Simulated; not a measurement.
# CaMgC2O6, a composed functional: a self-consistent calculation at fixed positions

Program: an electronic-structure code (development build), plane waves with its own PAW datasets. The cell is strained, with displaced atoms. It was generated, and needn't be a real material.

## Input

Lengths are in Å, energies in eV and positions fractional. Keys for the starting density, mixing and convergence are left out.

```yaml
crystal:
  lattice:
    - [2.362129, 4.201941, -0.02441]
    - [-2.457177, 4.256817, -0.042496]
    - [0.051967, -2.862909, 5.381833]
  atoms:
    - { symbol: Ca, position: [0.963047, 0.005908, 0.988533] }
    - { symbol: Mg, position: [0.52897, 0.493083, 0.499935] }
    - { symbol: C, position: [0.269524, 0.198912, 0.7064] }
    - { symbol: C, position: [0.760011, 0.770646, 0.258227] }
    - { symbol: O, position: [0.501182, 0.9522, 0.717406] }
    - { symbol: O, position: [0.335674, 0.487259, 0.74834] }
    - { symbol: O, position: [0.954429, 0.283372, 0.739846] }
    - { symbol: O, position: [0.535176, 0.029447, 0.254063] }
    - { symbol: O, position: [0.745734, 0.492984, 0.275548] }
    - { symbol: O, position: [0.044916, 0.759307, 0.265011] }
kpoints:
  mp_grid: { grid: [5, 5, 4], shift: [0.5, 0.0, 0.5] }
magnetization:
  spin_polarized: false
scf:
  occupations: { method: cold, width: 0.0104 }
  lower_state_search: "off"
hamiltonian:
  pseudopotentials: { kind: paw }
  xc: { exchange: pbe, correlation: lda }
basis:
  ecutwfc: 420
```

## Result

- Free energy: -7742.6659 eV per cell, -774.2666 eV per atom (its zero depends on the PAW datasets)
- Energy extrapolated to zero smearing: -7742.6659 eV per cell
- Valence electrons: 64
- k-points at the start of the run: 50
- Spin: not polarised

Electrons near each atom are the smooth valence density's integral over a sphere (radii in Å: Ca 1.40, Mg 1.40, C 1.06, O 0.95). The spheres may overlap, only waves up to 11 Å⁻¹ are summed, and the values aren't ionic charges.

| Atom | Electrons |
|---|---|
| Ca 1 | 8.55 |
| Mg 2 | 9.55 |
| C 3 | 5.44 |
| C 4 | 5.78 |
| O 5 | 6.22 |
| O 6 | 5.75 |
| O 7 | 5.82 |
| O 8 | 6.17 |
| O 9 | 5.83 |
| O 10 | 5.96 |

Long-wave Fourier components of the smooth valence density, as the integral over the cell of the density times exp(-iG·r), in electrons:

| h k l | d, Å | Re | Im |
|---|---|---|---|
| 0 0 1 | 5.359 | -4.80 | 0.40 |
| 1 1 -1 | 4.105 | -3.99 | 2.35 |
| 0 1 0 | 4.074 | -1.12 | -0.48 |
| 1 0 0 | 4.013 | -4.17 | 4.93 |
| 0 1 -1 | 3.764 | 1.41 | 0.96 |
| 1 1 0 | 3.718 | 4.65 | -0.02 |
| 1 0 -1 | 3.687 | 2.27 | 2.28 |
| 1 1 -2 | 2.936 | 20.6 | -3.37 |
| 0 1 1 | 2.892 | 22.5 | -0.57 |
| 1 0 1 | 2.884 | 22.8 | -2.38 |
| 0 0 2 | 2.679 | -15.9 | -0.01 |
| 0 1 -2 | 2.577 | 0.10 | 1.23 |
| 1 0 -2 | 2.543 | 2.62 | -1.68 |
| 1 1 1 | 2.540 | 2.89 | 3.43 |

This state isn't known to be the ground state.
